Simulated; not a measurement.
# SbF5Rb, r2SCAN: a self-consistent calculation at fixed positions

Program: an electronic-structure code (development build), plane waves with its own PAW datasets. The cell is a crystal's, with a point defect. It was generated, and needn't be a real material.

## Input

Lengths are in Å, energies in eV and positions fractional. Keys for the starting density, mixing and convergence are left out.

```yaml
crystal:
  lattice:
    - [0.111138, 4.286972, 4.409199]
    - [4.422176, -0.013232, 4.533568]
    - [4.311537, 4.300703, 0.097407]
  atoms:
    - { symbol: Sb, position: [0.020179, 0.014032, 0.986585] }
    - { symbol: F, position: [0.825598, 0.246207, 0.171534] }
    - { symbol: F, position: [0.209736, 0.776115, 0.24734] }
    - { symbol: F, position: [0.208283, 0.776279, 0.78687] }
    - { symbol: F, position: [0.229325, 0.218861, 0.769402] }
    - { symbol: F, position: [0.750713, 0.786653, 0.268623] }
    - { symbol: Rb, position: [0.454017, 0.503965, 0.500345] }
kpoints:
  mp_grid: { grid: [4, 4, 4], shift: [0.5, 0.5, 0.5] }
magnetization:
  spin_polarized: false
scf:
  occupations: { method: gaussian, width: 0.0128 }
  lower_state_search: "off"
hamiltonian:
  pseudopotentials: { kind: paw }
  xc: r2scan
total_charge: 1
basis:
  ecutwfc: 500
```

## Result

- Free energy: -13827.5490 eV per cell, -1975.3641 eV per atom (its zero depends on the PAW datasets)
- Energy extrapolated to zero smearing: -13827.5490 eV per cell
- Valence electrons: 58
- k-points at the start of the run: 32
- Spin: not polarised

Electrons near each atom are the smooth valence density's integral over a sphere (radii in Å: Sb 1.40, F 0.96, Rb 1.40). The spheres may overlap, only waves up to 11 Å⁻¹ are summed, and the values aren't ionic charges.

| Atom | Electrons |
|---|---|
| Sb 1 | 13.76 |
| F 2 | 6.76 |
| F 3 | 6.76 |
| F 4 | 6.70 |
| F 5 | 6.78 |
| F 6 | 6.59 |
| Rb 7 | 7.63 |

Long-wave Fourier components of the smooth valence density, as its integral over the cell times exp(-iG·r), in electrons:

| h k l | d, Å | Re | Im |
|---|---|---|---|
| 0 1 0 | 5.109 | 9.90 | 5.64 |
| 1 1 1 | 5.088 | 10.4 | -10.0 |
| 0 0 1 | 4.941 | 9.49 | -5.13 |
| 1 0 0 | 4.920 | 12.1 | -9.99 |
| 1 1 0 | 4.418 | 22.3 | -2.80 |
| 0 1 1 | 4.307 | 23.6 | -3.49 |
| 1 0 1 | 4.300 | 35.4 | -0.97 |
| 1 2 1 | 3.166 | -2.17 | 1.00 |
| 0 1 -1 | 3.091 | 7.27 | -3.73 |
| 2 1 1 | 3.072 | 7.16 | -3.53 |
| 1 1 2 | 3.044 | 7.96 | -2.96 |
| 1 -1 0 | 3.043 | 8.84 | -0.16 |
| 1 0 -1 | 3.009 | -0.81 | 0.63 |
| 1 2 0 | 2.694 | -2.21 | 2.22 |

This state isn't known to be the ground state.
